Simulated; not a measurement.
# I4Be2ClBa2OsF6, PBE: a self-consistent calculation at fixed positions

Program: an electronic-structure code (development build), plane waves with its own PAW datasets. The cell is a stack of two films. It was generated, and needn't be a real material.

## Input

Lengths are in Å, energies in eV and positions fractional. Keys for the starting density, mixing and convergence are left out.

```yaml
crystal:
  lattice:
    - [6.061331, -0.025707, -0.043113]
    - [0.025729, -5.95894, 0.03437]
    - [-0.074283, -0.059171, 10.28454]
  atoms:
    - { symbol: I, position: [0.530157, 0.043756, 0.391082] }
    - { symbol: I, position: [0.128053, 0.058172, 0.117114] }
    - { symbol: I, position: [0.512606, 0.507176, 0.136907] }
    - { symbol: I, position: [0.087824, 0.575115, 0.397007] }
    - { symbol: Be, position: [0.327475, 0.287191, 0.265587] }
    - { symbol: Be, position: [0.301088, 0.806321, 0.248552] }
    - { symbol: Cl, position: [0.981731, 0.217632, 0.665381] }
    - { symbol: Ba, position: [0.978091, 0.607488, 0.864682] }
    - { symbol: Ba, position: [0.464326, 0.178338, 0.858226] }
    - { symbol: Os, position: [0.51321, 0.654757, 0.641094] }
    - { symbol: F, position: [0.660689, 0.417255, 0.665397] }
    - { symbol: F, position: [0.47314, 0.633806, 0.829544] }
    - { symbol: F, position: [0.285489, 0.886673, 0.669002] }
    - { symbol: F, position: [0.008813, 0.170381, 0.88754] }
    - { symbol: F, position: [0.772985, 0.866966, 0.655052] }
    - { symbol: F, position: [0.2595, 0.482523, 0.661446] }
kpoints:
  mp_grid: { grid: [3, 3, 2], shift: [0.5, 0.5, 0.5] }
magnetization:
  spin_polarized: false
scf:
  occupations: { method: fermi_dirac }
  lower_state_search: "off"
hamiltonian:
  pseudopotentials: { kind: paw }
  xc: pbe
basis:
  ecutwfc: 420
```

## Result

- Free energy: -59451.6321 eV per cell, -3715.7270 eV per atom (its zero depends on the PAW datasets)
- Energy extrapolated to zero smearing: -59451.4831 eV per cell
- Valence electrons: 157
- k-points at the start of the run: 9
- Spin: not polarised

Electrons near each atom are the smooth valence density's integral over a sphere (radii in Å: I 1.40, Be 1.31, Cl 1.28, Ba 1.40, Os 1.40, F 0.96). The spheres may overlap, only waves up to 11 Å⁻¹ are summed, and the values aren't ionic charges.

| Atom | Electrons |
|---|---|
| I 1 | 15.15 |
| I 2 | 15.26 |
| I 3 | 15.25 |
| I 4 | 15.07 |
| Be 5 | 2.20 |
| Be 6 | 1.99 |
| Cl 7 | 6.26 |
| Ba 8 | 7.32 |
| Ba 9 | 7.32 |
| Os 10 | 16.03 |
| F 11 | 6.95 |
| F 12 | 6.75 |
| F 13 | 6.72 |
| F 14 | 6.70 |
| F 15 | 6.68 |
| F 16 | 6.80 |

Long-wave Fourier components of the smooth valence density, as its integral over the cell times exp(-iG·r), in electrons:

| h k l | d, Å | Re | Im |
|---|---|---|---|
| 0 0 1 | 10.283 | -10.7 | 18.6 |
| 1 0 0 | 6.061 | -19.0 | -18.3 |
| 0 1 0 | 5.958 | -12.5 | 5.58 |
| 1 0 -1 | 5.255 | 18.5 | -1.23 |
| 1 0 1 | 5.189 | -0.94 | -8.50 |
| 0 1 1 | 5.182 | -3.97 | -24.7 |
| 0 0 2 | 5.142 | -18.6 | -16.2 |
| 0 1 -1 | 5.130 | 12.3 | -5.36 |
| 1 1 0 | 4.268 | 10.6 | -11.7 |
| 1 -1 0 | 4.231 | 9.82 | 8.97 |
| 1 0 -2 | 3.949 | 11.6 | -12.7 |
| 1 1 -1 | 3.944 | 5.88 | -25.0 |
| 1 1 1 | 3.939 | 31.3 | -9.52 |
| 1 -1 -1 | 3.938 | 46.7 | -18.2 |

This state isn't known to be the ground state.
